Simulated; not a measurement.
# CuRuO2, PBE: a self-consistent calculation at fixed positions

Program: an electronic-structure code (development build), plane waves with its own PAW datasets. The cell is a known structure type with other elements put in, then strained and with its atoms displaced. It was generated, and needn't be a real material.

## Input

Lengths are in Å, energies in eV and positions fractional. Keys for the starting density, mixing and convergence are left out.

```yaml
crystal:
  lattice:
    - [1.590756, 2.771917, 0.026329]
    - [-1.658185, 2.810848, 0.033978]
    - [0.010487, -1.806344, 5.035506]
  atoms:
    - { symbol: Cu, position: [0.09871, 0.910138, 0.007281] }
    - { symbol: Ru, position: [0.491117, 0.435271, 0.497664] }
    - { symbol: O, position: [0.0744, 0.101435, 0.311426] }
    - { symbol: O, position: [0.886379, 0.919666, 0.662848] }
kpoints:
  mp_grid: { grid: [7, 6, 4], shift: [0.5, 0.5, 0.0] }
magnetization:
  spin_polarized: false
scf:
  occupations: { method: fermi_dirac }
  lower_state_search: "off"
hamiltonian:
  pseudopotentials: { kind: paw }
  xc: pbe
basis:
  ecutwfc: 420
```

## Result

- Free energy: -13634.1899 eV per cell, -3408.5475 eV per atom (its zero depends on the PAW datasets)
- Energy extrapolated to zero smearing: -13634.1310 eV per cell
- Valence electrons: 47
- k-points at the start of the run: 84
- Spin: not polarised

Electrons near each atom are the smooth valence density's integral over a sphere (radii in Å: Cu 1.40, Ru 1.40, O 0.95). The spheres may overlap, only waves up to 11 Å⁻¹ are summed, and the values aren't ionic charges.

| Atom | Electrons |
|---|---|
| Cu 1 | 20.05 |
| Ru 2 | 15.70 |
| O 3 | 5.95 |
| O 4 | 5.85 |

Long-wave Fourier components of the smooth valence density, as its integral over the cell times exp(-iG·r), in electrons:

| h k l | d, Å | Re | Im |
|---|---|---|---|
| 0 0 1 | 5.055 | -0.88 | -1.37 |
| 0 1 0 | 2.796 | 10.6 | 3.43 |
| 1 0 0 | 2.736 | 9.27 | -7.69 |
| 1 1 -1 | 2.734 | 11.2 | -4.07 |
| 0 1 -1 | 2.644 | 19.9 | 10.9 |
| 1 1 0 | 2.637 | 24.4 | 3.19 |
| 1 0 -1 | 2.603 | 20.7 | -6.92 |
| 0 0 2 | 2.527 | 16.7 | -1.75 |
| 0 1 1 | 2.288 | 11.3 | 9.07 |
| 1 0 1 | 2.248 | 10.8 | -8.39 |
| 1 1 -2 | 2.224 | 11.9 | 4.05 |
| 1 1 1 | 2.076 | -0.03 | -4.88 |
| 0 1 -2 | 2.057 | -2.12 | 6.21 |
| 1 0 -2 | 2.042 | -1.74 | -5.78 |

This state isn't known to be the ground state.
